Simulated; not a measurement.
# CuCrS2, HSE06: a self-consistent calculation at fixed positions

Program: an electronic-structure code (development build), plane waves with its own PAW datasets. The cell is strained, with displaced atoms. It was generated, and needn't be a real material.

## Input

Lengths are in Å, energies in eV and positions fractional. Keys for the starting density, mixing and convergence are left out.

```yaml
crystal:
  lattice:
    - [3.515066, -0.072057, 0.016005]
    - [-1.819936, 3.070302, -0.041268]
    - [0.070255, -2.091613, 6.261538]
  atoms:
    - { symbol: Cu, position: [0.156111, 0.275274, 0.457874], spin: 1.0 }
    - { symbol: Cr, position: [0.964721, 0.943818, 0.997186], spin: -3.0 }
    - { symbol: S, position: [0.361272, 0.590694, 0.796452], spin: 0.0 }
    - { symbol: S, position: [0.714022, 0.434232, 0.204618], spin: 0.0 }
kpoints:
  mp_grid: { grid: [4, 4, 2], shift: [0, 0, 0] }
magnetization:
  spin_polarized: true
scf:
  occupations: { method: fermi_dirac, width: 0.0127 }
hamiltonian:
  pseudopotentials: { kind: paw }
  xc: hse06
basis:
  ecutwfc: 420
```

## Result

The hybrid ran on the mesh above. Its free energy and density were then corrected to a 6×6×3 mesh, by adding the change that a PBE run showed between the two meshes.

- Free energy: -11808.0821 eV per cell, -2952.0205 eV per atom (its zero depends on the PAW datasets)
- Valence electrons: 45
- k-points at the start of the run: 20
- Spin: collinear
- Total spin moment of the cell: about -3.1 μB

Electrons near each atom are the smooth valence density's integral over a sphere (radii in Å: Cu 1.40, Cr 1.40, S 1.32). The spheres may overlap, only waves up to 11 Å⁻¹ are summed, and the values aren't ionic charges. The spin moments are the program's own, from other spheres that don't overlap.

| Atom | Electrons | Spin moment, μB |
|---|---|---|
| Cu 1 | 18.53 | 0.00 |
| Cr 2 | 13.63 | -2.52 |
| S 3 | 5.73 | 0.05 |
| S 4 | 5.53 | 0.05 |

Long-wave Fourier components of the smooth valence density, as the integral over the cell of the density times exp(-iG·r), in electrons:

| h k l | d, Å | Re | Im |
|---|---|---|---|
| 0 0 1 | 6.238 | -1.76 | -4.37 |
| 0 0 2 | 3.119 | 17.7 | 7.85 |
| 1 -1 0 | 3.044 | 20.0 | 8.80 |
| 0 1 -1 | 3.003 | 15.9 | 16.3 |
| 1 -1 1 | 2.955 | -3.44 | -12.5 |
| 1 0 0 | 2.948 | 14.8 | -9.50 |
| 0 1 0 | 2.866 | 1.93 | -10.6 |
| 1 0 -1 | 2.848 | -0.36 | 16.5 |
| 0 1 -2 | 2.570 | 3.16 | -8.10 |
| 1 -1 -1 | 2.559 | -0.15 | -8.08 |
| 1 0 1 | 2.514 | 0.37 | 10.1 |
| 1 -1 2 | 2.407 | 9.96 | 12.0 |
| 1 0 -2 | 2.339 | 8.04 | -11.2 |
| 0 1 1 | 2.331 | 3.74 | 15.7 |

This state isn't known to be the ground state. The atoms' spin moments are those before the correction to the finer mesh. A hybrid can settle in a wrong state on a partly filled d or f shell, so these values are doubtful.
